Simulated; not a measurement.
# TeH, a composed functional: a self-consistent calculation at fixed positions

Program: an electronic-structure code (development build), plane waves with its own PAW datasets. The system is an isolated atom, molecule or cluster in a periodic box.

## Input

Lengths are in Å, energies in eV and positions fractional. Keys for the starting density, mixing and convergence are left out.

```yaml
crystal:
  lattice:
    - [9.673683, 0.0, 0.0]
    - [0.0, 9.832816, 0.0]
    - [0.0, 0.0, 9.019026]
  atoms:
    - { symbol: Te, position: [0.450156455, 0.549722226, 0.484559584], spin: 0.5 }
    - { symbol: H, position: [0.549843545, 0.450277774, 0.515440416], spin: 0.5 }
kpoints:
  mp_grid: { grid: [1, 1, 1], shift: [0.0, 0.0, 0.0] }
magnetization:
  spin_polarized: true
scf:
  occupations: { method: fermi_dirac, width: 0.0991 }
hamiltonian:
  pseudopotentials: { kind: paw }
  xc: { exchange: { rpbe: 0.51, slater: 0.49 }, correlation: pbe }
basis:
  ecutwfc: 420
```

## Result

- Free energy: -6893.0995 eV per cell, -3446.5497 eV per atom (its zero depends on the PAW datasets)
- Energy extrapolated to zero smearing: -6893.0304 eV per cell
- Valence electrons: 17
- k-points at the start of the run: 1
- Spin: collinear
- Total spin moment of the cell: about 1.0 μB

Electrons near each atom are the smooth valence density's integral over a sphere (radii in Å: Te 1.40, H 0.66). The spheres may overlap, only waves up to 11 Å⁻¹ are summed, and the values aren't ionic charges. The spin moments are the program's own, from other spheres that don't overlap.

| Atom | Electrons | Spin moment, μB |
|---|---|---|
| Te 1 | 14.30 | 0.03 |
| H 2 | 0.85 | 0.00 |

Long-wave Fourier components of the smooth valence density, as its integral over the cell times exp(-iG·r), in electrons:

| h k l | d, Å | Re | Im |
|---|---|---|---|
| 0 1 0 | 9.833 | -15.2 | 4.36 |
| 1 0 0 | 9.674 | -15.2 | -4.37 |
| 0 0 1 | 9.019 | -15.7 | -1.36 |
| 1 1 0 | 6.896 | 15.0 | 0.01 |
| 1 -1 0 | 6.896 | 12.3 | 7.85 |
| 0 1 1 | 6.646 | 14.6 | -2.82 |
| 0 1 -1 | 6.646 | 13.7 | -5.27 |
| 1 0 1 | 6.597 | 13.7 | 5.26 |
| 1 0 -1 | 6.597 | 14.6 | 2.82 |
| 1 1 1 | 5.478 | -14.0 | -1.21 |
| 1 1 -1 | 5.478 | -14.0 | 1.19 |
| 1 -1 1 | 5.478 | -10.6 | -8.29 |
| 1 -1 -1 | 5.478 | -12.2 | -6.30 |
| 0 2 0 | 4.916 | 11.0 | -7.00 |

This state isn't known to be the ground state.
